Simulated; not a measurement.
# AsAg, r2SCAN: a self-consistent calculation at fixed positions

Program: an electronic-structure code (development build), plane waves with its own PAW datasets. The cell is a crystal's, with a point defect. It was generated, and needn't be a real material.

## Input

Lengths are in Å, energies in eV and positions fractional. Keys for the starting density, mixing and convergence are left out.

```yaml
crystal:
  lattice:
    - [0.071175, 2.924015, 2.989498]
    - [3.062321, 0.029514, 3.031159]
    - [3.006607, 2.909962, 0.085228]
  atoms:
    - { symbol: As, position: [0.248756, 0.327119, 0.172629] }
    - { symbol: Ag, position: [0.109373, 0.932021, 0.99144] }
kpoints:
  mp_grid: { grid: [5, 5, 5], shift: [0.0, 0.0, 0.0] }
magnetization:
  spin_polarized: false
scf:
  occupations: { method: fermi_dirac }
  lower_state_search: "off"
hamiltonian:
  pseudopotentials: { kind: paw }
  xc: r2scan
basis:
  ecutwfc: 500
```

## Result

- Free energy: -12466.5111 eV per cell, -6233.2555 eV per atom (its zero depends on the PAW datasets)
- Energy extrapolated to zero smearing: -12466.4859 eV per cell
- Valence electrons: 34
- k-points at the start of the run: 63
- Spin: not polarised

Electrons near each atom are the smooth valence density's integral over a sphere (radii in Å: As 1.40, Ag 1.40). The spheres may overlap, only waves up to 11 Å⁻¹ are summed, and the values aren't ionic charges.

| Atom | Electrons |
|---|---|
| As 1 | 14.22 |
| Ag 2 | 18.31 |

Long-wave Fourier components of the smooth valence density, as its integral over the cell times exp(-iG·r), in electrons:

| h k l | d, Å | Re | Im |
|---|---|---|---|
| 1 1 1 | 3.483 | 13.4 | 8.10 |
| 0 1 0 | 3.436 | 7.44 | -3.83 |
| 1 0 0 | 3.376 | 10.6 | -19.4 |
| 0 0 1 | 3.353 | 18.5 | -8.75 |
| 0 1 1 | 2.997 | 1.14 | 5.84 |
| 1 1 0 | 2.966 | 3.25 | 1.39 |
| 1 0 1 | 2.902 | 1.27 | -11.9 |
| 1 2 1 | 2.154 | 15.7 | -1.42 |
| 1 1 2 | 2.090 | 15.3 | 2.21 |
| 2 1 1 | 2.090 | 13.0 | -6.75 |
| 1 -1 0 | 2.080 | 10.4 | -4.40 |
| 1 0 -1 | 2.064 | 13.0 | -9.30 |
| 0 1 -1 | 2.059 | 12.2 | -2.86 |
| 1 2 2 | 1.826 | 7.06 | -4.41 |

This state isn't known to be the ground state.
